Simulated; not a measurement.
# CGeH5, revPBE0: a self-consistent calculation at fixed positions

Program: an electronic-structure code (development build), plane waves with its own PAW datasets. The system is an isolated atom, molecule or cluster in a periodic box.

## Input

Lengths are in Å, energies in eV and positions fractional. Keys for the starting density, mixing and convergence are left out.

```yaml
crystal:
  lattice:
    - [12.736163, 0.0, 0.0]
    - [0.0, 11.90518, 0.0]
    - [0.0, 0.0, 11.768332]
  atoms:
    - { symbol: C, position: [0.405452905, 0.559275238, 0.44425763], spin: 1.0 }
    - { symbol: Ge, position: [0.546899369, 0.492490876, 0.48811715] }
    - { symbol: H, position: [0.414097308, 0.628391658, 0.389415221] }
    - { symbol: H, position: [0.373732984, 0.583507087, 0.524528019] }
    - { symbol: H, position: [0.626267016, 0.546585603, 0.414588082] }
    - { symbol: H, position: [0.536078313, 0.371608342, 0.479030619] }
    - { symbol: H, position: [0.569841343, 0.524242504, 0.610584779] }
kpoints:
  mp_grid: { grid: [1, 1, 1], shift: [0, 0, 0] }
magnetization:
  spin_polarized: true
scf:
  occupations: { method: gaussian, width: 0.0776 }
hamiltonian:
  pseudopotentials: { kind: paw }
  xc: revpbe0
basis:
  ecutwfc: 420
```

## Result

- Free energy: -4628.2067 eV per cell, -661.1724 eV per atom (its zero depends on the PAW datasets)
- Valence electrons: 23
- k-points at the start of the run: 1
- Spin: collinear
- Total spin moment of the cell: about 1.0 μB

Electrons near each atom are the smooth valence density's integral over a sphere (radii in Å: C 1.06, Ge 1.40, H 0.66). The spheres may overlap, only waves up to 11 Å⁻¹ are summed, and the values aren't ionic charges. The spin moments are the program's own, from other spheres that don't overlap.

| Atom | Electrons | Spin moment, μB |
|---|---|---|
| C 1 | 4.07 | 0.16 |
| Ge 2 | 13.69 | 0.00 |
| H 3 | 0.92 | 0.00 |
| H 4 | 0.91 | 0.00 |
| H 5 | 0.73 | 0.00 |
| H 6 | 0.75 | 0.01 |
| H 7 | 0.71 | 0.01 |

Long-wave Fourier components of the smooth valence density, as its integral over the cell times exp(-iG·r), in electrons:

| h k l | d, Å | Re | Im |
|---|---|---|---|
| 1 0 0 | 12.736 | -20.3 | 1.90 |
| 0 1 0 | 11.905 | -21.3 | 1.65 |
| 0 0 1 | 11.768 | -21.4 | -2.83 |
| 1 1 0 | 8.697 | 20.3 | -3.21 |
| 1 -1 0 | 8.697 | 17.3 | -1.06 |
| 1 0 1 | 8.643 | 18.4 | 0.43 |
| 1 0 -1 | 8.643 | 19.5 | -4.24 |
| 0 1 1 | 8.369 | 20.6 | 1.15 |
| 0 1 -1 | 8.369 | 19.1 | -3.74 |
| 1 1 1 | 6.994 | -19.2 | 0.48 |
| 1 1 -1 | 6.994 | -18.9 | 5.30 |
| 1 -1 1 | 6.994 | -15.3 | -0.32 |
| 1 -1 -1 | 6.994 | -17.3 | 2.93 |
| 2 0 0 | 6.368 | 13.6 | -4.06 |

This state isn't known to be the ground state.
